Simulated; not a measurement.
# C2N2Br2, PBE: a self-consistent calculation at fixed positions

Program: an electronic-structure code (development build), plane waves with its own PAW datasets. The cell is a known structure type with other elements put in, then strained and with its atoms displaced. It was generated, and needn't be a real material.

## Input

Lengths are in Å, energies in eV and positions fractional. Keys for the starting density, mixing and convergence are left out.

```yaml
crystal:
  lattice:
    - [3.702115, 0.007524, -0.006622]
    - [0.006416, 3.16461, 0.022098]
    - [-0.01405, 0.054979, 7.86034]
  atoms:
    - { symbol: C, position: [0.993981, 0.509475, 0.089376] }
    - { symbol: C, position: [0.486521, 1.7e-05, 0.923485] }
    - { symbol: "N", position: [0.011995, 0.003858, 0.942343] }
    - { symbol: "N", position: [0.492314, 0.515983, 0.045035] }
    - { symbol: Br, position: [0.998556, 0.021883, 0.346128] }
    - { symbol: Br, position: [0.479817, 0.500039, 0.682826] }
kpoints:
  mp_grid: { grid: [5, 6, 3], shift: [0.5, 0.0, 0.5] }
magnetization:
  spin_polarized: false
scf:
  occupations: { method: fermi_dirac }
  lower_state_search: "off"
hamiltonian:
  pseudopotentials: { kind: paw }
  xc: pbe
basis:
  ecutwfc: 420
```

## Result

- Free energy: -6823.1353 eV per cell, -1137.1892 eV per atom (its zero depends on the PAW datasets)
- Energy extrapolated to zero smearing: -6823.0917 eV per cell
- Valence electrons: 32
- k-points at the start of the run: 46
- Spin: not polarised

Electrons near each atom are the smooth valence density's integral over a sphere (radii in Å: C 1.06, N 1.02, Br 1.40). The spheres may overlap, only waves up to 11 Å⁻¹ are summed, and the values aren't ionic charges.

| Atom | Electrons |
|---|---|
| C 1 | 3.22 |
| C 2 | 3.35 |
| N 3 | 4.52 |
| N 4 | 4.55 |
| Br 5 | 5.86 |
| Br 6 | 5.90 |

Long-wave Fourier components of the smooth valence density, as its integral over the cell times exp(-iG·r), in electrons:

| h k l | d, Å | Re | Im |
|---|---|---|---|
| 0 0 1 | 7.860 | 9.08 | 0.64 |
| 0 0 2 | 3.930 | 4.55 | 1.04 |
| 1 0 0 | 3.702 | 0.07 | -1.00 |
| 1 0 -1 | 3.354 | -1.26 | 5.48 |
| 1 0 1 | 3.345 | -0.09 | -6.14 |
| 0 1 0 | 3.164 | -0.02 | -0.06 |
| 0 1 1 | 2.950 | -0.52 | -0.15 |
| 0 1 -1 | 2.921 | -0.27 | 1.19 |
| 1 0 -2 | 2.700 | 0.14 | -4.15 |
| 1 0 2 | 2.690 | 0.19 | 3.81 |
| 0 0 3 | 2.620 | 7.23 | -0.76 |
| 0 1 2 | 2.482 | 1.09 | 9.38 |
| 0 1 -2 | 2.448 | 0.04 | -8.60 |
| 1 1 0 | 2.410 | 5.37 | -0.48 |

This state isn't known to be the ground state.
